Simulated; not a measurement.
# Sn2As4Zn2, revPBE: a self-consistent calculation at fixed positions

Program: an electronic-structure code (development build), plane waves with its own PAW datasets. The cell is strained, with displaced atoms. It was generated, and needn't be a real material.

## Input

Lengths are in Å, energies in eV and positions fractional. Keys for the starting density, mixing and convergence are left out.

```yaml
crystal:
  lattice:
    - [0.094147, 5.791036, 0.258704]
    - [5.801046, 0.094147, -0.08363]
    - [3.031227, 2.683888, -5.653746]
  atoms:
    - { symbol: Sn, position: [0.503552, 0.508525, 0.992549] }
    - { symbol: Sn, position: [0.258445, 0.727791, 0.526487] }
    - { symbol: As, position: [0.383363, 0.368523, 0.723966] }
    - { symbol: As, position: [0.628554, 0.109589, 0.249303] }
    - { symbol: As, position: [0.886081, 0.928049, 0.737418] }
    - { symbol: As, position: [0.11004, 0.654868, 0.200483] }
    - { symbol: Zn, position: [0.974438, 0.993186, 0.992982] }
    - { symbol: Zn, position: [0.736892, 0.259457, 0.52614] }
kpoints:
  mp_grid: { grid: [4, 4, 3], shift: [0.5, 0.5, 0.0] }
magnetization:
  spin_polarized: false
scf:
  occupations: { method: fermi_dirac }
  lower_state_search: "off"
hamiltonian:
  pseudopotentials: { kind: paw }
  xc: revpbe
basis:
  ecutwfc: 420
```

## Result

- Free energy: -38145.9359 eV per cell, -4768.2420 eV per atom (its zero depends on the PAW datasets)
- Energy extrapolated to zero smearing: -38145.9301 eV per cell
- Valence electrons: 112
- k-points at the start of the run: 24
- Spin: not polarised

Electrons near each atom are the smooth valence density's integral over a sphere (radii in Å: Sn 1.40, As 1.40, Zn 1.40). The spheres may overlap, only waves up to 11 Å⁻¹ are summed, and the values aren't ionic charges.

| Atom | Electrons |
|---|---|
| Sn 1 | 12.31 |
| Sn 2 | 12.52 |
| As 3 | 14.53 |
| As 4 | 14.21 |
| As 5 | 14.37 |
| As 6 | 14.23 |
| Zn 7 | 11.76 |
| Zn 8 | 11.55 |

Long-wave Fourier components of the smooth valence density, as its integral over the cell times exp(-iG·r), in electrons:

| h k l | d, Å | Re | Im |
|---|---|---|---|
| 0 0 1 | 5.722 | 1.19 | 5.01 |
| 1 0 0 | 5.351 | -1.30 | 1.95 |
| 0 1 1 | 5.237 | 5.17 | 4.11 |
| 0 1 0 | 5.107 | 2.60 | 0.38 |
| 1 0 1 | 4.976 | 5.88 | 0.29 |
| 1 1 1 | 4.162 | 0.23 | 9.79 |
| 1 -1 0 | 4.021 | 0.30 | 2.09 |
| 1 1 0 | 3.436 | 40.5 | 45.0 |
| 1 -1 -1 | 3.429 | 33.2 | -40.3 |
| 1 0 -1 | 3.323 | 3.08 | 0.60 |
| 1 1 2 | 3.300 | 41.2 | -42.5 |
| 0 1 2 | 3.233 | -4.22 | 7.80 |
| 1 -1 1 | 3.166 | 24.8 | 38.2 |
| 0 1 -1 | 3.142 | -3.97 | 5.02 |

This state isn't known to be the ground state.
